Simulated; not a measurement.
# Ag2Ga4Fe2, PBE: a self-consistent calculation at fixed positions

Program: an electronic-structure code (development build), plane waves with its own PAW datasets. The cell is a known structure type with other elements put in, at an estimated volume. It was generated, and needn't be a real material.

## Input

Lengths are in Å, energies in eV and positions fractional. Keys for the starting density, mixing and convergence are left out.

```yaml
crystal:
  lattice:
    - [3.824543, 3.824543, 0.0]
    - [0.0, 3.824543, 3.741601]
    - [3.824543, 0.0, 3.741601]
  atoms:
    - { symbol: Ag, position: [0.0, 0.0, 0.0], spin: 0.6 }
    - { symbol: Ag, position: [0.5, 0.5, 0.5], spin: 0.6 }
    - { symbol: Ga, position: [0.0, 0.5, 0.0], spin: 0.6 }
    - { symbol: Ga, position: [0.5, 0.0, 0.5], spin: 0.6 }
    - { symbol: Ga, position: [0.0, 0.0, 0.5], spin: 0.6 }
    - { symbol: Ga, position: [0.5, 0.5, 0.0], spin: 0.6 }
    - { symbol: Fe, position: [0.0, 0.5, 0.5], spin: -1.0 }
    - { symbol: Fe, position: [0.5, 0.0, 0.0], spin: 1.0 }
kpoints:
  mp_grid: { grid: [4, 4, 4], shift: [0.0, 0.0, 0.0] }
magnetization:
  spin_polarized: true
  magnetic_field: 38.38
scf:
  occupations: { method: methfessel_paxton, width: 0.1833 }
hamiltonian:
  pseudopotentials: { kind: paw }
  xc: pbe
basis:
  ecutwfc: 420
```

## Result

- Free energy: -39272.9199 eV per cell, -4909.1150 eV per atom (its zero depends on the PAW datasets)
- Valence electrons: 122
- Spin: collinear
- Total spin moment of the cell: about 0.0 μB

Electrons near each atom are the smooth valence density's integral over a sphere (radii in Å: Ag 1.40, Ga 1.40, Fe 1.40). The spheres may overlap, only waves up to 11 Å⁻¹ are summed, and the values aren't ionic charges. The spin moments are the program's own, from other spheres that don't overlap.

| Atom | Electrons | Spin moment, μB |
|---|---|---|
| Ag 1 | 18.53 | 0.00 |
| Ag 2 | 18.53 | 0.00 |
| Ga 3 | 12.37 | 0.00 |
| Ga 4 | 12.37 | 0.00 |
| Ga 5 | 12.37 | 0.00 |
| Ga 6 | 12.37 | 0.00 |
| Fe 7 | 15.76 | -2.09 |
| Fe 8 | 15.76 | 2.10 |

Long-wave Fourier components of the smooth valence density, as its integral over the cell times exp(-iG·r), in electrons:

| h k l | d, Å | Re | Im |
|---|---|---|---|
| 1 0 1 | 3.825 | 3.37 | 0.00 |
| 1 1 0 | 3.825 | 3.37 | 0.00 |
| 0 1 1 | 3.742 | 14.0 | 0.00 |
| 0 1 -1 | 2.704 | 10.5 | 0.00 |
| 2 1 1 | 2.704 | 10.5 | 0.00 |
| 1 0 -1 | 2.675 | 1.71 | 0.00 |
| 1 1 2 | 2.675 | 1.71 | 0.00 |
| 1 2 1 | 2.675 | 1.71 | 0.00 |
| 1 -1 0 | 2.675 | 1.71 | 0.00 |
| 0 0 2 | 2.192 | 66.6 | 0.00 |
| 0 2 0 | 2.192 | 66.6 | 0.00 |
| 2 0 0 | 2.192 | 66.6 | 0.00 |
| 2 2 2 | 2.192 | 66.6 | 0.00 |
| 2 0 2 | 1.912 | 58.3 | 0.00 |

This state isn't known to be the ground state.
